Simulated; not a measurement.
# La3Mg3Bi3, RPBE: a self-consistent calculation at fixed positions

Program: an electronic-structure code (development build), plane waves with its own PAW datasets. The cell is a known structure type with other elements put in, at an estimated volume. It was generated, and needn't be a real material.

## Input

Lengths are in Å, energies in eV and positions fractional. Keys for the starting density, mixing and convergence are left out.

```yaml
crystal:
  lattice:
    - [7.941749, 0.0, 0.0]
    - [-3.970875, 6.87776, 0.0]
    - [0.0, 0.0, 4.857143]
  atoms:
    - { symbol: La, position: [0.42374, 0.0, 0.0] }
    - { symbol: La, position: [0.57626, 0.57626, 0.0] }
    - { symbol: La, position: [0.0, 0.42374, 0.0] }
    - { symbol: Mg, position: [0.7552, 0.0, 0.5] }
    - { symbol: Mg, position: [0.2448, 0.2448, 0.5] }
    - { symbol: Mg, position: [0.0, 0.7552, 0.5] }
    - { symbol: Bi, position: [0.0, 0.0, 0.0] }
    - { symbol: Bi, position: [0.6667, 0.3333, 0.5] }
    - { symbol: Bi, position: [0.3333, 0.6667, 0.5] }
kpoints:
  mp_grid: { grid: [3, 3, 4], shift: [0.0, 0.0, 0.0] }
magnetization:
  spin_polarized: false
scf:
  occupations: { method: fermi_dirac }
  lower_state_search: "off"
hamiltonian:
  pseudopotentials: { kind: paw }
  xc: rpbe
basis:
  ecutwfc: 420
```

## Result

- Free energy: -61800.0376 eV per cell, -6866.6708 eV per atom (its zero depends on the PAW datasets)
- Energy extrapolated to zero smearing: -61799.9070 eV per cell
- Valence electrons: 108
- k-points at the start of the run: 12
- Spin: not polarised

Electrons near each atom are the smooth valence density's integral over a sphere (radii in Å: La 1.40, Mg 1.40, Bi 1.40). The spheres may overlap, only waves up to 11 Å⁻¹ are summed, and the values aren't ionic charges.

| Atom | Electrons |
|---|---|
| La 1 | 8.22 |
| La 2 | 8.22 |
| La 3 | 8.22 |
| Mg 4 | 8.86 |
| Mg 5 | 8.86 |
| Mg 6 | 8.86 |
| Bi 7 | 12.95 |
| Bi 8 | 13.00 |
| Bi 9 | 13.00 |

Long-wave Fourier components of the smooth valence density, as its integral over the cell times exp(-iG·r), in electrons:

| h k l | d, Å | Re | Im |
|---|---|---|---|
| 0 1 0 | 6.878 | 2.91 | 0.00 |
| 1 0 0 | 6.878 | 2.91 | 0.00 |
| 1 -1 0 | 6.878 | 2.90 | 0.00 |
| 0 0 1 | 4.857 | -15.5 | 0.00 |
| 1 1 0 | 3.971 | 16.1 | 4.97 |
| 1 -2 0 | 3.971 | 16.1 | 4.97 |
| 2 -1 0 | 3.971 | 16.1 | -4.97 |
| 0 1 1 | 3.967 | 7.35 | 0.00 |
| 0 1 -1 | 3.967 | 7.35 | 0.00 |
| 1 0 1 | 3.967 | 7.35 | 0.00 |
| 1 0 -1 | 3.967 | 7.35 | 0.00 |
| 1 -1 1 | 3.967 | 7.36 | 0.00 |
| 1 -1 -1 | 3.967 | 7.36 | 0.00 |
| 0 2 0 | 3.439 | 3.00 | 0.00 |

This state isn't known to be the ground state.
